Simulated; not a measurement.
# Ru2LiO6Ag3, PBE +U: a self-consistent calculation at fixed positions

Program: an electronic-structure code (development build), plane waves with its own PAW datasets. The cell is strained, with displaced atoms. It was generated, and needn't be a real material.

## Input

Lengths are in Å, energies in eV and positions fractional. Keys for the starting density, mixing and convergence are left out.

```yaml
crystal:
  lattice:
    - [2.685517, 4.531716, 0.032812]
    - [2.629289, -4.499196, 0.01447]
    - [1.741112, -0.001752, -6.298353]
  symmetry: { detect: false, time_reversal: true }
  atoms:
    - { symbol: Ru, position: [0.369303, 0.688871, 0.010688], spin: 2.0 }
    - { symbol: Ru, position: [0.674265, 0.357193, 0.975959], spin: 2.0 }
    - { symbol: Li, position: [0.990005, 0.973366, 0.00758] }
    - { symbol: O, position: [0.383827, 0.406815, 0.837313] }
    - { symbol: O, position: [0.627173, 0.619694, 0.143547] }
    - { symbol: O, position: [0.740882, 0.09001, 0.835629] }
    - { symbol: O, position: [0.928988, 0.283177, 0.14005] }
    - { symbol: O, position: [0.285212, 0.915855, 0.144201] }
    - { symbol: O, position: [0.06572, 0.685641, 0.845422] }
    - { symbol: Ag, position: [0.797926, 0.195189, 0.492433] }
    - { symbol: Ag, position: [0.154106, 0.796112, 0.494277] }
    - { symbol: Ag, position: [0.471327, 0.49053, 0.484717] }
kpoints:
  mp_grid: { grid: [4, 4, 3], shift: [0.0, 0.0, 0.5] }
magnetization:
  spin_polarized: true
scf:
  occupations: { method: fermi_dirac, width: 0.1215 }
  lower_state_search: standard
hamiltonian:
  pseudopotentials: { kind: paw }
  xc: pbe
  hubbard:
    projectors: all-electron-ortho-atomic
    sites: [{ species: Ru, l: d, u_eff: 0.9 }]
basis:
  ecutwfc: 420
```

## Result

- Free energy: -38129.4374 eV per cell, -3177.4531 eV per atom (its zero depends on the PAW datasets)
- Energy extrapolated to zero smearing: -38129.3274 eV per cell
- Valence electrons: 128
- k-points at the start of the run: 26
- Spin: collinear
- Total spin moment of the cell: about 0.2 μB

Electrons near each atom are the smooth valence density's integral over a sphere (radii in Å: Ru 1.40, Li 1.40, O 0.95, Ag 1.40). The spheres may overlap, only waves up to 11 Å⁻¹ are summed, and the values aren't ionic charges. The spin moments are the program's own, from other spheres that don't overlap.

| Atom | Electrons | Spin moment, μB |
|---|---|---|
| Ru 1 | 16.17 | -0.66 |
| Ru 2 | 15.92 | 0.88 |
| Li 3 | 3.72 | 0.00 |
| O 4 | 5.67 | 0.02 |
| O 5 | 5.80 | -0.02 |
| O 6 | 5.68 | 0.05 |
| O 7 | 5.62 | 0.04 |
| O 8 | 5.78 | -0.11 |
| O 9 | 5.69 | 0.06 |
| Ag 10 | 18.01 | 0.00 |
| Ag 11 | 18.00 | 0.00 |
| Ag 12 | 18.01 | -0.01 |

Long-wave Fourier components of the smooth valence density, as the integral over the cell of the density times exp(-iG·r), in electrons:

| h k l | d, Å | Re | Im |
|---|---|---|---|
| 0 0 1 | 6.314 | -1.37 | -0.90 |
| 1 -1 0 | 4.515 | -18.0 | 0.35 |
| 1 0 0 | 4.489 | -13.0 | 1.90 |
| 0 1 0 | 4.439 | -18.2 | 1.66 |
| 1 0 1 | 4.119 | -10.1 | 3.90 |
| 0 1 1 | 4.090 | -1.62 | 1.92 |
| 1 -1 -1 | 3.679 | -3.75 | 2.41 |
| 1 -1 1 | 3.666 | -1.55 | 0.18 |
| 1 0 -1 | 3.324 | -6.50 | 1.68 |
| 0 1 -1 | 3.299 | -7.72 | 3.83 |
| 0 0 2 | 3.157 | 51.1 | 5.10 |
| 1 0 2 | 2.906 | -11.5 | -0.94 |
| 0 1 2 | 2.899 | -5.94 | -2.61 |
| 1 1 1 | 2.626 | -30.8 | -12.7 |

This state isn't known to be the ground state.
